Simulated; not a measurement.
# SmZn2, PBE: a self-consistent calculation at fixed positions

Program: an electronic-structure code (development build), plane waves with its own PAW datasets. The cell is a known structure type with other elements put in, at an estimated volume. It was generated, and needn't be a real material.

## Input

Lengths are in Å, energies in eV and positions fractional. Keys for the starting density, mixing and convergence are left out.

```yaml
crystal:
  lattice:
    - [4.185619, 0.0, 0.0]
    - [-2.092809, 3.624856, 0.0]
    - [0.0, 0.0, 4.155722]
  atoms:
    - { symbol: Sm, position: [0.0, 0.0, 0.0] }
    - { symbol: Zn, position: [0.3333, 0.6667, 0.5] }
    - { symbol: Zn, position: [0.6666, 0.3333, 0.5] }
kpoints:
  mp_grid: { grid: [5, 5, 4], shift: [0.0, 0.0, 0.0] }
magnetization:
  spin_polarized: false
scf:
  occupations: { method: fermi_dirac }
  lower_state_search: "off"
hamiltonian:
  pseudopotentials: { kind: paw }
  xc: pbe
basis:
  ecutwfc: 420
```

## Result

- Free energy: -14878.9335 eV per cell, -4959.6445 eV per atom (its zero depends on the PAW datasets)
- Energy extrapolated to zero smearing: -14878.5143 eV per cell
- Valence electrons: 40
- k-points at the start of the run: 27
- Spin: not polarised

Electrons near each atom are the smooth valence density's integral over a sphere (radii in Å: Sm 1.40, Zn 1.40). The spheres may overlap, only waves up to 11 Å⁻¹ are summed, and the values aren't ionic charges.

| Atom | Electrons |
|---|---|
| Sm 1 | 13.68 |
| Zn 2 | 11.54 |
| Zn 3 | 11.54 |

Long-wave Fourier components of the smooth valence density, as the integral over the cell of the density times exp(-iG·r), in electrons:

| h k l | d, Å | Re | Im |
|---|---|---|---|
| 0 0 1 | 4.156 | -8.46 | 0.00 |
| 0 1 0 | 3.625 | 0.89 | 0.00 |
| 1 0 0 | 3.625 | 0.88 | 0.00 |
| 1 -1 0 | 3.625 | 0.88 | 0.00 |
| 0 1 1 | 2.732 | 15.8 | 0.00 |
| 0 1 -1 | 2.732 | 15.8 | 0.00 |
| 1 0 1 | 2.732 | 15.8 | 0.00 |
| 1 0 -1 | 2.732 | 15.8 | 0.00 |
| 1 -1 1 | 2.732 | 15.8 | 0.00 |
| 1 -1 -1 | 2.732 | 15.8 | 0.00 |
| 1 1 0 | 2.093 | 18.6 | 0.00 |
| 1 -2 0 | 2.093 | 18.6 | 0.00 |
| 2 -1 0 | 2.093 | 18.6 | 0.01 |
| 0 0 2 | 2.078 | 18.6 | 0.00 |

This state isn't known to be the ground state. Spin polarisation was switched off, and a magnetic state may lie much lower.
